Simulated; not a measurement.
# Cd2CaTe2, r2SCAN: a self-consistent calculation at fixed positions

Program: an electronic-structure code (development build), plane waves with its own PAW datasets. The cell is a known structure type with other elements put in, at an estimated volume. It was generated, and needn't be a real material.

## Input

Lengths are in Å, energies in eV and positions fractional. Keys for the starting density, mixing and convergence are left out.

```yaml
crystal:
  lattice:
    - [2.296718, 3.978031, 0.0]
    - [-2.296718, 3.978031, 0.0]
    - [0.0, 0.0, 7.551191]
  atoms:
    - { symbol: Cd, position: [0.3333, 0.3334, 0.6369] }
    - { symbol: Cd, position: [0.6667, 0.6666, 0.3631] }
    - { symbol: Ca, position: [0.0, 0.0, 0.0] }
    - { symbol: Te, position: [0.3333, 0.3334, 0.2405] }
    - { symbol: Te, position: [0.6667, 0.6666, 0.7595] }
kpoints:
  mp_grid: { grid: [5, 5, 3], shift: [0.0, 0.0, 0.5] }
magnetization:
  spin_polarized: false
scf:
  occupations: { method: fermi_dirac }
  lower_state_search: "off"
hamiltonian:
  pseudopotentials: { kind: paw }
  xc: r2scan
basis:
  ecutwfc: 500
```

## Result

- Free energy: -32349.5501 eV per cell, -6469.9100 eV per atom (its zero depends on the PAW datasets)
- Energy extrapolated to zero smearing: -32349.4818 eV per cell
- Valence electrons: 82
- k-points at the start of the run: 24
- Spin: not polarised

Electrons near each atom are the smooth valence density's integral over a sphere (radii in Å: Cd 1.40, Ca 1.40, Te 1.40). The spheres may overlap, only waves up to 11 Å⁻¹ are summed, and the values aren't ionic charges.

| Atom | Electrons |
|---|---|
| Cd 1 | 18.81 |
| Cd 2 | 18.81 |
| Ca 3 | 8.41 |
| Te 4 | 14.26 |
| Te 5 | 14.26 |

Long-wave Fourier components of the smooth valence density, as its integral over the cell times exp(-iG·r), in electrons:

| h k l | d, Å | Re | Im |
|---|---|---|---|
| 0 0 1 | 7.551 | -13.7 | 0.00 |
| 0 1 0 | 3.978 | -20.5 | 0.00 |
| 1 0 0 | 3.978 | -20.4 | 0.00 |
| 1 1 0 | 3.978 | -20.4 | 0.00 |
| 0 0 2 | 3.776 | -20.2 | 0.00 |
| 0 1 1 | 3.519 | 16.3 | 0.00 |
| 0 1 -1 | 3.519 | 14.3 | 0.00 |
| 1 0 1 | 3.519 | 16.3 | 0.00 |
| 1 0 -1 | 3.519 | 14.3 | 0.00 |
| 1 1 1 | 3.519 | 14.3 | 0.00 |
| 1 1 -1 | 3.519 | 16.3 | 0.00 |
| 0 1 2 | 2.739 | -7.78 | 0.00 |
| 0 1 -2 | 2.739 | 39.0 | 0.00 |
| 1 0 2 | 2.739 | -7.80 | 0.00 |

This state isn't known to be the ground state.
